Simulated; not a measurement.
# Se6ReCs, PBE with spin-orbit coupling: a self-consistent calculation at fixed positions

Program: an electronic-structure code (development build), plane waves with its own PAW datasets. The cell is a known structure type with other elements put in, at an estimated volume. It was generated, and needn't be a real material.

## Input

Lengths are in Å, energies in eV and positions fractional. Keys for the starting density, mixing and convergence are left out.

```yaml
crystal:
  lattice:
    - [4.71935916, 2.72472832, 3.26122004]
    - [-4.71935916, 2.72472832, 3.26122004]
    - [0.0, -5.4494446, 3.26122004]
  atoms:
    - { symbol: Se, position: [0.1926, 0.9201, 0.2905] }
    - { symbol: Se, position: [0.2905, 0.1926, 0.9201] }
    - { symbol: Se, position: [0.9201, 0.2905, 0.1926] }
    - { symbol: Se, position: [0.8074, 0.0799, 0.7095] }
    - { symbol: Se, position: [0.7095, 0.8074, 0.0799] }
    - { symbol: Se, position: [0.0799, 0.7095, 0.8074] }
    - { symbol: Re, position: [0.0, 0.0, 0.0], spin: 2, spin_axis: [0.43266, 0.90049, -0.0438] }
    - { symbol: Cs, position: [0.5, 0.5, 0.5] }
kpoints:
  mp_grid: { grid: [3, 3, 3], shift: [0.5, 0.5, 0.5] }
magnetization:
  noncollinear: true
  spin_orbit: true
scf:
  occupations: { method: gaussian, width: 0.0322 }
hamiltonian:
  pseudopotentials: { kind: paw_fr }
  xc: pbe
basis:
  ecutwfc: 420
```

## Result

- Free energy: -49381.6152 eV per cell, -6172.7019 eV per atom (its zero depends on the PAW datasets)
- Energy extrapolated to zero smearing: -49381.6129 eV per cell
- Valence electrons: 120
- k-points at the start of the run: 14
- Spin: spinor wavefunctions
- Total spin moment of the cell: about (0.0, 0.0, -0.5) μB

Electrons near each atom are the smooth valence density's integral over a sphere (radii in Å: Se 1.40, Re 1.40, Cs 1.40). The spheres may overlap, only waves up to 11 Å⁻¹ are summed, and the values aren't ionic charges. The spin moments are the program's own, under a smooth weight round each atom that overlaps its neighbours', so an atom can show some of a neighbour's spin and they needn't add up to the total.

| Atom | Electrons | Spin moment (x, y, z), μB |
|---|---|---|
| Se 1 | 15.08 | 0.00, 0.00, -0.05 |
| Se 2 | 15.08 | 0.00, 0.00, -0.05 |
| Se 3 | 15.08 | 0.00, 0.00, -0.05 |
| Se 4 | 15.08 | 0.00, 0.00, -0.05 |
| Se 5 | 15.08 | 0.00, 0.00, -0.05 |
| Se 6 | 15.08 | 0.00, 0.00, -0.05 |
| Re 7 | 14.79 | 0.00, 0.00, 0.00 |
| Cs 8 | 6.69 | 0.00, 0.00, 0.00 |

Long-wave Fourier components of the smooth valence density, as its integral over the cell times exp(-iG·r), in electrons:

| h k l | d, Å | Re | Im |
|---|---|---|---|
| 1 0 0 | 6.273 | 34.4 | 0.00 |
| 0 1 0 | 6.273 | 34.4 | 0.00 |
| 0 0 1 | 6.273 | 34.4 | 0.00 |
| 0 1 -1 | 4.719 | 16.6 | 0.00 |
| 1 0 -1 | 4.719 | 16.6 | 0.00 |
| 1 -1 0 | 4.719 | 16.6 | 0.00 |
| 1 1 0 | 4.198 | 15.9 | 0.00 |
| 0 1 1 | 4.198 | 15.9 | 0.00 |
| 1 0 1 | 4.198 | 15.9 | 0.00 |
| 1 1 -1 | 3.771 | 18.3 | 0.00 |
| 1 -1 1 | 3.771 | 18.3 | 0.00 |
| 1 -1 -1 | 3.771 | 18.3 | 0.00 |
| 1 1 1 | 3.261 | -50.7 | 0.00 |
| 2 0 0 | 3.136 | -12.4 | 0.00 |

This state isn't known to be the ground state.
